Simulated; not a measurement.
# Mo2Rh6, PBE: a self-consistent calculation at fixed positions

Program: an electronic-structure code (development build), plane waves with its own PAW datasets. The cell is a slab in vacuum. It was generated, and needn't be a real material.

## Input

Lengths are in Å, energies in eV and positions fractional. Keys for the starting density, mixing and convergence are left out.

```yaml
crystal:
  lattice:
    - [5.571795, 0.0, 0.0]
    - [0.028235, -4.445366, 0.0]
    - [0.0, 0.0, 12.571149]
  atoms:
    - { symbol: Mo, position: [0.653687, 0.140031, 0.230674] }
    - { symbol: Mo, position: [0.142121, 0.775408, 0.32645] }
    - { symbol: Rh, position: [0.851798, 0.315138, 0.011996] }
    - { symbol: Rh, position: [0.649944, 0.694353, 0.3434] }
    - { symbol: Rh, position: [0.34367, 0.242241, 0.037327] }
    - { symbol: Rh, position: [0.403601, 0.754613, 0.162797] }
    - { symbol: Rh, position: [0.145327, 0.335973, 0.227365] }
    - { symbol: Rh, position: [0.850057, 0.726075, 0.165906] }
kpoints:
  mp_grid: { grid: [3, 4, 1], shift: [0.5, 0.5, 0.0] }
magnetization:
  spin_polarized: false
scf:
  occupations: { method: fermi_dirac }
  lower_state_search: "off"
hamiltonian:
  pseudopotentials: { kind: paw }
  xc: pbe
basis:
  ecutwfc: 420
```

## Result

- Free energy: -48318.9349 eV per cell, -6039.8669 eV per atom (its zero depends on the PAW datasets)
- Energy extrapolated to zero smearing: -48318.6871 eV per cell
- Valence electrons: 130
- k-points at the start of the run: 6
- Spin: not polarised

Electrons near each atom are the smooth valence density's integral over a sphere (radii in Å: Mo 1.40, Rh 1.40). The spheres may overlap, only waves up to 11 Å⁻¹ are summed, and the values aren't ionic charges.

| Atom | Electrons |
|---|---|
| Mo 1 | 12.81 |
| Mo 2 | 12.63 |
| Rh 3 | 15.84 |
| Rh 4 | 16.29 |
| Rh 5 | 15.94 |
| Rh 6 | 16.54 |
| Rh 7 | 16.48 |
| Rh 8 | 16.62 |

Long-wave Fourier components of the smooth valence density, as its integral over the cell times exp(-iG·r), in electrons:

| h k l | d, Å | Re | Im |
|---|---|---|---|
| 0 0 1 | 12.571 | 38.1 | -88.8 |
| 0 0 2 | 6.286 | -24.8 | -19.2 |
| 1 0 0 | 5.572 | -1.86 | 3.92 |
| 1 0 1 | 5.094 | 1.86 | 0.91 |
| 1 0 -1 | 5.094 | -0.14 | -3.92 |
| 0 1 0 | 4.445 | -9.72 | 4.32 |
| 0 1 1 | 4.191 | 15.0 | -20.9 |
| 0 1 -1 | 4.191 | -22.6 | -29.7 |
| 0 0 3 | 4.190 | 10.6 | 7.57 |
| 1 0 2 | 4.169 | -5.63 | 3.39 |
| 1 0 -2 | 4.169 | 4.76 | -0.74 |
| 0 1 2 | 3.629 | -10.8 | -27.1 |
| 0 1 -2 | 3.629 | 6.15 | -25.9 |
| 1 1 0 | 3.486 | -17.0 | -7.13 |

This state isn't known to be the ground state.
